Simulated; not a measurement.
# Dy2Ni4, PBE: a self-consistent calculation at fixed positions

Program: an electronic-structure code (development build), plane waves with its own PAW datasets. The cell is a known structure type with other elements put in, then strained and with its atoms displaced. It was generated, and needn't be a real material.

## Input

Lengths are in Å, energies in eV and positions fractional. Keys for the starting density, mixing and convergence are left out.

```yaml
crystal:
  lattice:
    - [0.171746, 3.626672, 3.697489]
    - [3.616537, 0.169673, 3.699562]
    - [3.64526, 3.657468, 0.14095]
  atoms:
    - { symbol: Dy, position: [0.991427, 0.037564, 0.982277] }
    - { symbol: Dy, position: [0.217086, 0.226, 0.249221] }
    - { symbol: Ni, position: [0.627134, 0.615566, 0.621632] }
    - { symbol: Ni, position: [0.111507, 0.583312, 0.604269] }
    - { symbol: Ni, position: [0.620589, 0.601552, 0.121976] }
    - { symbol: Ni, position: [0.546638, 0.171294, 0.572543] }
kpoints:
  mp_grid: { grid: [5, 5, 5], shift: [0.0, 0.5, 0.5] }
magnetization:
  spin_polarized: false
scf:
  occupations: { method: fermi_dirac }
  lower_state_search: "off"
hamiltonian:
  pseudopotentials: { kind: paw }
  xc: pbe
basis:
  ecutwfc: 420
```

## Result

- Free energy: -44563.6289 eV per cell, -7427.2715 eV per atom (its zero depends on the PAW datasets)
- Energy extrapolated to zero smearing: -44562.8475 eV per cell
- Valence electrons: 112
- k-points at the start of the run: 63
- Spin: not polarised

Electrons near each atom are the smooth valence density's integral over a sphere (radii in Å: Dy 1.40, Ni 1.38). The spheres may overlap, only waves up to 11 Å⁻¹ are summed, and the values aren't ionic charges.

| Atom | Electrons |
|---|---|
| Dy 1 | 18.18 |
| Dy 2 | 18.07 |
| Ni 3 | 17.71 |
| Ni 4 | 18.02 |
| Ni 5 | 17.83 |
| Ni 6 | 18.04 |

Long-wave Fourier components of the smooth valence density, as its integral over the cell times exp(-iG·r), in electrons:

| h k l | d, Å | Re | Im |
|---|---|---|---|
| 1 1 1 | 4.316 | 2.97 | -17.7 |
| 0 0 1 | 4.098 | -10.8 | 2.57 |
| 0 1 0 | 4.050 | -12.8 | -5.07 |
| 1 0 0 | 4.046 | -6.53 | 2.06 |
| 1 1 0 | 3.624 | -4.08 | -8.57 |
| 1 0 1 | 3.551 | 7.18 | 3.69 |
| 0 1 1 | 3.539 | 3.85 | -3.00 |
| 2 1 1 | 2.585 | 16.3 | 12.0 |
| 1 2 1 | 2.582 | 16.9 | 10.2 |
| 1 1 2 | 2.579 | 15.4 | 17.4 |
| 0 1 -1 | 2.491 | 23.3 | 5.54 |
| 1 0 -1 | 2.485 | 21.3 | 3.57 |
| 1 -1 0 | 2.440 | 24.5 | -5.10 |
| 2 2 1 | 2.235 | 37.2 | -12.5 |

This state isn't known to be the ground state.
